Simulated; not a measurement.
# Ca4H8, PBE: a self-consistent calculation at fixed positions

Program: an electronic-structure code (development build), plane waves with its own PAW datasets. The cell is a crystal's, with a point defect. It was generated, and needn't be a real material.

## Input

Lengths are in Å, energies in eV and positions fractional. Keys for the starting density, mixing and convergence are left out.

```yaml
crystal:
  lattice:
    - [6.097746, -0.092609, 0.071947]
    - [-0.055883, 3.741909, -0.223698]
    - [0.08236, -0.42437, 6.98624]
  atoms:
    - { symbol: Ca, position: [0.247066, 0.262627, 0.379223] }
    - { symbol: Ca, position: [0.246689, 0.744827, 0.887003] }
    - { symbol: Ca, position: [0.772836, 0.245985, 0.115285] }
    - { symbol: H, position: [0.74636, 0.752622, 0.613936] }
    - { symbol: H, position: [0.14992, 0.244897, 0.074891] }
    - { symbol: H, position: [0.342929, 0.753576, 0.570581] }
    - { symbol: H, position: [0.650231, 0.2593, 0.424661] }
    - { symbol: H, position: [0.865739, 0.752694, 0.930876] }
    - { symbol: H, position: [0.032616, 0.265258, 0.681738] }
    - { symbol: H, position: [0.466173, 0.732116, 0.170965] }
    - { symbol: Ca, position: [0.52028, 0.243837, 0.818882] }
    - { symbol: H, position: [0.96889, 0.700345, 0.327506] }
kpoints:
  mp_grid: { grid: [3, 5, 3], shift: [0.0, 0.5, 0.0] }
magnetization:
  spin_polarized: false
scf:
  occupations: { method: fermi_dirac }
  lower_state_search: "off"
hamiltonian:
  pseudopotentials: { kind: paw }
  xc: pbe
basis:
  ecutwfc: 420
```

## Result

- Free energy: -7391.5813 eV per cell, -615.9651 eV per atom (its zero depends on the PAW datasets)
- Energy extrapolated to zero smearing: -7391.5573 eV per cell
- Valence electrons: 48
- k-points at the start of the run: 23
- Spin: not polarised

Electrons near each atom are the smooth valence density's integral over a sphere (radii in Å: Ca 1.40, H 0.66). The spheres may overlap, only waves up to 11 Å⁻¹ are summed, and the values aren't ionic charges.

| Atom | Electrons |
|---|---|
| Ca 1 | 8.41 |
| Ca 2 | 8.65 |
| Ca 3 | 8.50 |
| H 4 | 0.50 |
| H 5 | 0.65 |
| H 6 | 0.63 |
| H 7 | 0.58 |
| H 8 | 0.63 |
| H 9 | 0.56 |
| H 10 | 0.59 |
| Ca 11 | 8.61 |
| H 12 | 0.59 |

Long-wave Fourier components of the smooth valence density, as the integral over the cell of the density times exp(-iG·r), in electrons:

| h k l | d, Å | Re | Im |
|---|---|---|---|
| 0 0 1 | 6.947 | 9.09 | 1.59 |
| 1 0 0 | 6.095 | -5.60 | -6.60 |
| 1 0 1 | 4.630 | 2.00 | -1.76 |
| 1 0 -1 | 4.535 | -4.74 | 11.2 |
| 0 1 0 | 3.720 | -0.74 | -11.2 |
| 0 0 2 | 3.474 | -1.31 | 9.58 |
| 0 1 -1 | 3.456 | 7.33 | 1.17 |
| 1 -1 0 | 3.216 | -6.15 | -3.46 |
| 1 1 0 | 3.137 | 5.17 | 4.96 |
| 0 1 1 | 3.128 | -5.77 | 2.26 |
| 1 -1 1 | 3.055 | -6.11 | -5.62 |
| 2 0 0 | 3.047 | -10.8 | -0.14 |
| 1 0 2 | 3.045 | 18.0 | -5.03 |
| 1 0 -2 | 2.991 | -11.1 | 3.43 |

This state isn't known to be the ground state.
